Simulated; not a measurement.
# Au4Y6, PBE: a self-consistent calculation at fixed positions

Program: an electronic-structure code (development build), plane waves with its own PAW datasets. The cell is strained, with displaced atoms. It was generated, and needn't be a real material.

## Input

Lengths are in Å, energies in eV and positions fractional. Keys for the starting density, mixing and convergence are left out.

```yaml
crystal:
  lattice:
    - [8.210533, 0.011263, -0.018105]
    - [0.011263, 8.234455, -0.024585]
    - [-0.008777, -0.011919, 4.035343]
  atoms:
    - { symbol: Au, position: [0.634513, 0.15006, 0.04665] }
    - { symbol: Au, position: [0.869923, 0.632257, 0.983292] }
    - { symbol: Au, position: [0.373456, 0.856682, 0.051452] }
    - { symbol: Au, position: [0.137004, 0.378875, 0.993881] }
    - { symbol: "Y", position: [0.988828, 0.99541, 0.969775] }
    - { symbol: "Y", position: [0.510226, 0.48166, 0.987279] }
    - { symbol: "Y", position: [0.156392, 0.676269, 0.496524] }
    - { symbol: "Y", position: [0.340881, 0.184636, 0.504344] }
    - { symbol: "Y", position: [0.844181, 0.331397, 0.526366] }
    - { symbol: "Y", position: [0.654616, 0.859151, 0.514427] }
kpoints:
  mp_grid: { grid: [3, 3, 5], shift: [0.0, 0.5, 0.5] }
magnetization:
  spin_polarized: false
scf:
  occupations: { method: fermi_dirac, width: 0.0471 }
  lower_state_search: "off"
hamiltonian:
  pseudopotentials: { kind: paw }
  xc: pbe
basis:
  ecutwfc: 420
```

## Result

- Free energy: -75695.9793 eV per cell, -7569.5979 eV per atom (its zero depends on the PAW datasets)
- Energy extrapolated to zero smearing: -75695.9233 eV per cell
- Valence electrons: 142
- k-points at the start of the run: 23
- Spin: not polarised

Electrons near each atom are the smooth valence density's integral over a sphere (radii in Å: Au 1.40, Y 1.40). The spheres may overlap, only waves up to 11 Å⁻¹ are summed, and the values aren't ionic charges.

| Atom | Electrons |
|---|---|
| Au 1 | 17.91 |
| Au 2 | 17.84 |
| Au 3 | 17.84 |
| Au 4 | 17.86 |
| Y 5 | 8.79 |
| Y 6 | 8.81 |
| Y 7 | 8.77 |
| Y 8 | 8.77 |
| Y 9 | 8.79 |
| Y 10 | 8.77 |

Long-wave Fourier components of the smooth valence density, as its integral over the cell times exp(-iG·r), in electrons:

| h k l | d, Å | Re | Im |
|---|---|---|---|
| 0 1 0 | 8.234 | -2.37 | -1.61 |
| 1 0 0 | 8.210 | -0.42 | 1.24 |
| 1 1 0 | 5.822 | -19.2 | 4.87 |
| 1 -1 0 | 5.806 | -23.7 | -0.32 |
| 0 2 0 | 4.117 | -8.81 | 4.58 |
| 2 0 0 | 4.105 | -2.16 | 0.23 |
| 0 0 1 | 4.035 | 42.5 | -3.11 |
| 1 2 0 | 3.684 | 25.3 | -1.49 |
| 2 1 0 | 3.678 | -20.1 | 2.99 |
| 1 -2 0 | 3.676 | -17.7 | 4.59 |
| 2 -1 0 | 3.670 | 21.6 | -0.78 |
| 0 1 -1 | 3.632 | -4.29 | 6.06 |
| 1 0 -1 | 3.628 | 2.52 | -6.62 |
| 1 0 1 | 3.615 | -1.92 | 8.84 |

This state isn't known to be the ground state.
